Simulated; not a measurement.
# Pt8In4K2, r2SCAN: a self-consistent calculation at fixed positions

Program: an electronic-structure code (development build), plane waves with its own PAW datasets. The cell is a known structure type with other elements put in, at an estimated volume. It was generated, and needn't be a real material.

## Input

Lengths are in Å, energies in eV and positions fractional. Keys for the starting density, mixing and convergence are left out.

```yaml
crystal:
  lattice:
    - [-4.221443, 4.221443, 4.075769]
    - [4.221443, -4.221443, 4.075769]
    - [4.221443, 4.221443, -4.075769]
  atoms:
    - { symbol: Pt, position: [0.98457, 0.48457, 0.79966] }
    - { symbol: Pt, position: [0.48457, 0.68491, 0.5] }
    - { symbol: Pt, position: [0.68491, 0.18491, 0.20034] }
    - { symbol: Pt, position: [0.18491, 0.98457, 0.5] }
    - { symbol: Pt, position: [0.51543, 0.31509, 0.5] }
    - { symbol: Pt, position: [0.01543, 0.51543, 0.20034] }
    - { symbol: Pt, position: [0.81509, 0.01543, 0.5] }
    - { symbol: Pt, position: [0.31509, 0.81509, 0.79966] }
    - { symbol: In, position: [0.6466, 0.1466, 0.7932] }
    - { symbol: In, position: [0.1466, 0.3534, 0.5] }
    - { symbol: In, position: [0.3534, 0.8534, 0.2068] }
    - { symbol: In, position: [0.8534, 0.6466, 0.5] }
    - { symbol: K, position: [0.25, 0.25, 0.0] }
    - { symbol: K, position: [0.75, 0.75, 0.0] }
kpoints:
  mp_grid: { grid: [3, 3, 3], shift: [0.5, 0.5, 0.5] }
magnetization:
  spin_polarized: false
scf:
  occupations: { method: fermi_dirac }
  lower_state_search: "off"
hamiltonian:
  pseudopotentials: { kind: paw }
  xc: r2scan
basis:
  ecutwfc: 500
```

## Result

- Free energy: -125832.1390 eV per cell, -8988.0099 eV per atom (its zero depends on the PAW datasets)
- Energy extrapolated to zero smearing: -125831.9900 eV per cell
- Valence electrons: 214
- k-points at the start of the run: 6
- Spin: not polarised

Electrons near each atom are the smooth valence density's integral over a sphere (radii in Å: Pt 1.40, In 1.40, K 1.40). The spheres may overlap, only waves up to 11 Å⁻¹ are summed, and the values aren't ionic charges.

| Atom | Electrons |
|---|---|
| Pt 1 | 17.04 |
| Pt 2 | 17.04 |
| Pt 3 | 17.04 |
| Pt 4 | 17.04 |
| Pt 5 | 17.04 |
| Pt 6 | 17.04 |
| Pt 7 | 17.04 |
| Pt 8 | 17.04 |
| In 9 | 11.58 |
| In 10 | 11.58 |
| In 11 | 11.58 |
| In 12 | 11.58 |
| K 13 | 7.90 |
| K 14 | 7.90 |

Long-wave Fourier components of the smooth valence density, as its integral over the cell times exp(-iG·r), in electrons:

| h k l | d, Å | Re | Im |
|---|---|---|---|
| 0 0 1 | 5.970 | -44.9 | 0.00 |
| 1 -1 0 | 5.970 | -44.9 | 0.00 |
| 1 -1 1 | 4.221 | -31.6 | 0.00 |
| 1 -1 -1 | 4.221 | -31.6 | 0.00 |
| 1 1 -1 | 4.076 | -28.0 | 0.00 |
| 0 1 1 | 3.426 | -12.4 | 0.00 |
| 0 1 -2 | 3.426 | 12.4 | 0.00 |
| 1 0 1 | 3.426 | 12.4 | 0.00 |
| 1 0 -2 | 3.426 | -12.4 | 0.00 |
| 1 -2 0 | 3.426 | 12.4 | 0.00 |
| 1 -2 1 | 3.426 | -12.4 | 0.00 |
| 2 -1 0 | 3.426 | -12.4 | 0.00 |
| 2 -1 -1 | 3.426 | 12.4 | 0.00 |
| 0 2 -1 | 3.366 | -7.25 | 0.00 |

This state isn't known to be the ground state.
